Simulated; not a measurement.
# H3MgK, PBE: a self-consistent calculation at fixed positions

Program: an electronic-structure code (development build), plane waves with its own PAW datasets. The cell is strained, with displaced atoms. It was generated, and needn't be a real material.

## Input

Lengths are in Å, energies in eV and positions fractional. Keys for the starting density, mixing and convergence are left out.

```yaml
crystal:
  lattice:
    - [4.01221, -0.015789, -0.004011]
    - [-0.015789, 4.062408, 0.043489]
    - [-0.004011, 0.043489, 4.106364]
  atoms:
    - { symbol: H, position: [0.002198, 0.498679, 0.504206] }
    - { symbol: H, position: [0.49834, 0.008111, 0.511121] }
    - { symbol: H, position: [0.495528, 0.493655, 0.017086] }
    - { symbol: Mg, position: [0.467564, 0.497573, 0.506483] }
    - { symbol: K, position: [0.002076, 0.997264, 0.005291] }
kpoints:
  mp_grid: { grid: [5, 5, 5], shift: [0.0, 0.5, 0.0] }
magnetization:
  spin_polarized: false
scf:
  occupations: { method: fermi_dirac }
  lower_state_search: "off"
hamiltonian:
  pseudopotentials: { kind: paw }
  xc: pbe
basis:
  ecutwfc: 420
```

## Result

- Free energy: -3510.4431 eV per cell, -702.0886 eV per atom (its zero depends on the PAW datasets)
- Energy extrapolated to zero smearing: -3510.4431 eV per cell
- Valence electrons: 22
- k-points at the start of the run: 63
- Spin: not polarised

Electrons near each atom are the smooth valence density's integral over a sphere (radii in Å: H 0.66, Mg 1.40, K 1.40). The spheres may overlap, only waves up to 11 Å⁻¹ are summed, and the values aren't ionic charges.

| Atom | Electrons |
|---|---|
| H 1 | 0.67 |
| H 2 | 0.66 |
| H 3 | 0.65 |
| Mg 4 | 8.97 |
| K 5 | 7.86 |

Long-wave Fourier components of the smooth valence density, as its integral over the cell times exp(-iG·r), in electrons:

| h k l | d, Å | Re | Im |
|---|---|---|---|
| 0 0 1 | 4.106 | -2.56 | 0.10 |
| 0 1 0 | 4.062 | -2.57 | -0.11 |
| 1 0 0 | 4.012 | -2.41 | -1.75 |
| 0 1 1 | 2.919 | 11.1 | -0.11 |
| 1 0 -1 | 2.872 | 10.8 | 1.74 |
| 1 0 1 | 2.867 | 10.9 | 0.97 |
| 1 -1 0 | 2.865 | 10.9 | 1.13 |
| 0 1 -1 | 2.857 | 11.0 | 0.53 |
| 1 1 0 | 2.843 | 10.7 | 1.63 |
| 1 -1 -1 | 2.368 | -0.40 | -1.29 |
| 1 1 1 | 2.353 | -0.50 | -1.37 |
| 1 -1 1 | 2.332 | -0.58 | -1.29 |
| 1 1 -1 | 2.323 | -0.46 | -1.35 |
| 0 0 2 | 2.053 | 10.5 | -0.90 |

This state isn't known to be the ground state.
